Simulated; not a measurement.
# Ti2S2, a composed functional: a self-consistent calculation at fixed positions

Program: an electronic-structure code (development build), plane waves with its own PAW datasets. The cell is strained, with displaced atoms. It was generated, and needn't be a real material.

## Input

Lengths are in Å, energies in eV and positions fractional. Keys for the starting density, mixing and convergence are left out.

```yaml
crystal:
  lattice:
    - [1.660355, 2.873602, -0.002127]
    - [-1.661377, 2.874192, 0.002532]
    - [-0.009092, 0.000456, 6.478473]
  atoms:
    - { symbol: Ti, position: [0.043133, 0.99529, 0.992235] }
    - { symbol: Ti, position: [0.997564, 0.916276, 0.495681] }
    - { symbol: S, position: [0.422656, 0.267625, 0.301031] }
    - { symbol: S, position: [0.60257, 0.748761, 0.78217] }
kpoints:
  mp_grid: { grid: [4, 4, 2], shift: [0, 0, 0] }
magnetization:
  spin_polarized: false
scf:
  occupations: { method: fermi_dirac, width: 0.1337 }
hamiltonian:
  pseudopotentials: { kind: paw }
  xc:
    exchange: pbe
    correlation: pbe
    exx: { coeff: 0.472, omega: 0.103 }
basis:
  ecutwfc: 420
```

## Result

The hybrid ran on the mesh above. Its free energy and density were then corrected to a 6×6×3 mesh, by adding the change that a PBE run showed between the two meshes.

- Free energy: -6807.3490 eV per cell, -1701.8373 eV per atom (its zero depends on the PAW datasets)
- Valence electrons: 36
- k-points at the start of the run: 20
- Spin: not polarised

Electrons near each atom are the smooth valence density's integral over a sphere (radii in Å: Ti 1.40, S 1.32). The spheres may overlap, only waves up to 11 Å⁻¹ are summed, and the values aren't ionic charges.

| Atom | Electrons |
|---|---|
| Ti 1 | 11.10 |
| Ti 2 | 11.32 |
| S 3 | 5.79 |
| S 4 | 5.77 |

Long-wave Fourier components of the smooth valence density, as its integral over the cell times exp(-iG·r), in electrons:

| h k l | d, Å | Re | Im |
|---|---|---|---|
| 0 0 1 | 6.479 | -0.58 | 0.39 |
| 0 0 2 | 3.239 | 10.2 | 4.33 |
| 0 1 0 | 2.876 | 12.8 | 3.75 |
| 1 0 0 | 2.876 | 9.50 | -1.40 |
| 1 1 0 | 2.874 | 10.4 | 2.24 |
| 0 1 1 | 2.631 | -2.78 | -1.60 |
| 1 0 -1 | 2.631 | 1.91 | -1.56 |
| 1 1 1 | 2.627 | 4.27 | -6.15 |
| 1 1 -1 | 2.627 | -2.91 | -5.50 |
| 0 1 -1 | 2.627 | 4.67 | -2.40 |
| 1 0 1 | 2.626 | -1.91 | -1.11 |
| 0 0 3 | 2.159 | 0.28 | 0.02 |
| 0 1 2 | 2.154 | 9.88 | 3.32 |
| 1 0 -2 | 2.153 | 11.5 | -1.29 |

This state isn't known to be the ground state.
